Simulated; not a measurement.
# CoFe, PBE: a self-consistent calculation at fixed positions

Program: an electronic-structure code (development build), plane waves with its own PAW datasets. The cell matches entry 9004229 of the Crystallography Open Database, at 1.027 times its volume per atom.

## Input

Lengths are in Å, energies in eV and positions fractional. Keys for the starting density, mixing and convergence are left out.

```yaml
crystal:
  lattice:
    - [2.882496, 0.0, 0.0]
    - [0.0, 2.882496, 0.0]
    - [0.0, 0.0, 2.882496]
  atoms:
    - { symbol: Co, position: [0.0, 0.0, 0.0] }
    - { symbol: Fe, position: [0.5, 0.5, 0.5] }
kpoints:
  mp_grid: { grid: [6, 6, 6], shift: [0.0, 0.0, 0.0] }
magnetization:
  spin_polarized: false
scf:
  occupations: { method: fermi_dirac }
  lower_state_search: "off"
hamiltonian:
  pseudopotentials: { kind: paw }
  xc: pbe
basis:
  ecutwfc: 420
```

## Result

- Free energy: -9605.5617 eV per cell, -4802.7809 eV per atom (its zero depends on the PAW datasets)
- Energy extrapolated to zero smearing: -9605.4400 eV per cell
- Valence electrons: 33
- k-points at the start of the run: 20
- Spin: not polarised

Electrons near each atom are the smooth valence density's integral over a sphere (radii in Å: Co 1.39, Fe 1.40). The spheres may overlap, only waves up to 11 Å⁻¹ are summed, and the values aren't ionic charges.

| Atom | Electrons |
|---|---|
| Co 1 | 16.70 |
| Fe 2 | 15.72 |

Long-wave Fourier components of the smooth valence density, as its integral over the cell times exp(-iG·r), in electrons:

| h k l | d, Å | Re | Im |
|---|---|---|---|
| 0 0 1 | 2.882 | 1.16 | 0.00 |
| 0 1 0 | 2.882 | 1.16 | 0.00 |
| 1 0 0 | 2.882 | 1.16 | 0.00 |
| 0 1 1 | 2.038 | 18.2 | 0.00 |
| 0 1 -1 | 2.038 | 18.2 | 0.00 |
| 1 0 1 | 2.038 | 18.2 | 0.00 |
| 1 0 -1 | 2.038 | 18.2 | 0.00 |
| 1 1 0 | 2.038 | 18.2 | 0.00 |
| 1 -1 0 | 2.038 | 18.2 | 0.00 |
| 1 1 1 | 1.664 | 1.15 | 0.00 |
| 1 1 -1 | 1.664 | 1.15 | 0.00 |
| 1 -1 1 | 1.664 | 1.15 | 0.00 |
| 1 -1 -1 | 1.664 | 1.15 | 0.00 |
| 0 0 2 | 1.441 | 12.3 | 0.00 |

This state isn't known to be the ground state.
